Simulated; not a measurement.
# SbY, r2SCAN: a self-consistent calculation at fixed positions

Program: an electronic-structure code (development build), plane waves with its own PAW datasets. The cell matches entry 1537612 of the Crystallography Open Database, at 0.986 times its volume per atom.

## Input

Lengths are in Å, energies in eV and positions fractional. Keys for the starting density, mixing and convergence are left out.

```yaml
crystal:
  lattice:
    - [0.0, 3.08084424, 3.08084424]
    - [3.08084424, 0.0, 3.08084424]
    - [3.08084424, 3.08084424, 0.0]
  atoms:
    - { symbol: Sb, position: [0.0, 0.0, 0.0] }
    - { symbol: "Y", position: [0.5, 0.5, 0.5] }
kpoints:
  mp_grid: { grid: [5, 5, 5], shift: [0.0, 0.0, 0.0] }
magnetization:
  spin_polarized: false
scf:
  occupations: { method: cold, width: 0.1058 }
  lower_state_search: "off"
hamiltonian:
  pseudopotentials: { kind: paw }
  xc: r2scan
basis:
  ecutwfc: 500
```

## Result

- Free energy: -10361.6533 eV per cell, -5180.8267 eV per atom (its zero depends on the PAW datasets)
- Energy extrapolated to zero smearing: -10361.6528 eV per cell
- Valence electrons: 26
- k-points at the start of the run: 10
- Spin: not polarised

Electrons near each atom are the smooth valence density's integral over a sphere (radii in Å: Sb 1.40, Y 1.40). The spheres may overlap, only waves up to 11 Å⁻¹ are summed, and the values aren't ionic charges.

| Atom | Electrons |
|---|---|
| Sb 1 | 13.37 |
| Y 2 | 8.79 |

Long-wave Fourier components of the smooth valence density, as its integral over the cell times exp(-iG·r), in electrons:

| h k l | d, Å | Re | Im |
|---|---|---|---|
| 0 0 1 | 3.558 | 4.03 | 0.00 |
| 0 1 0 | 3.558 | 4.03 | 0.00 |
| 1 0 0 | 3.558 | 4.03 | 0.00 |
| 1 1 1 | 3.558 | 4.03 | 0.00 |
| 0 1 1 | 3.081 | 14.5 | 0.00 |
| 1 0 1 | 3.081 | 14.5 | 0.00 |
| 1 1 0 | 3.081 | 14.5 | 0.00 |
| 0 1 -1 | 2.179 | 9.75 | 0.00 |
| 1 0 -1 | 2.179 | 9.75 | 0.00 |
| 1 1 2 | 2.179 | 9.75 | 0.00 |
| 1 2 1 | 2.179 | 9.75 | 0.00 |
| 1 -1 0 | 2.179 | 9.75 | 0.00 |
| 2 1 1 | 2.179 | 9.75 | 0.00 |
| 0 1 2 | 1.858 | 2.79 | 0.00 |

This state isn't known to be the ground state.
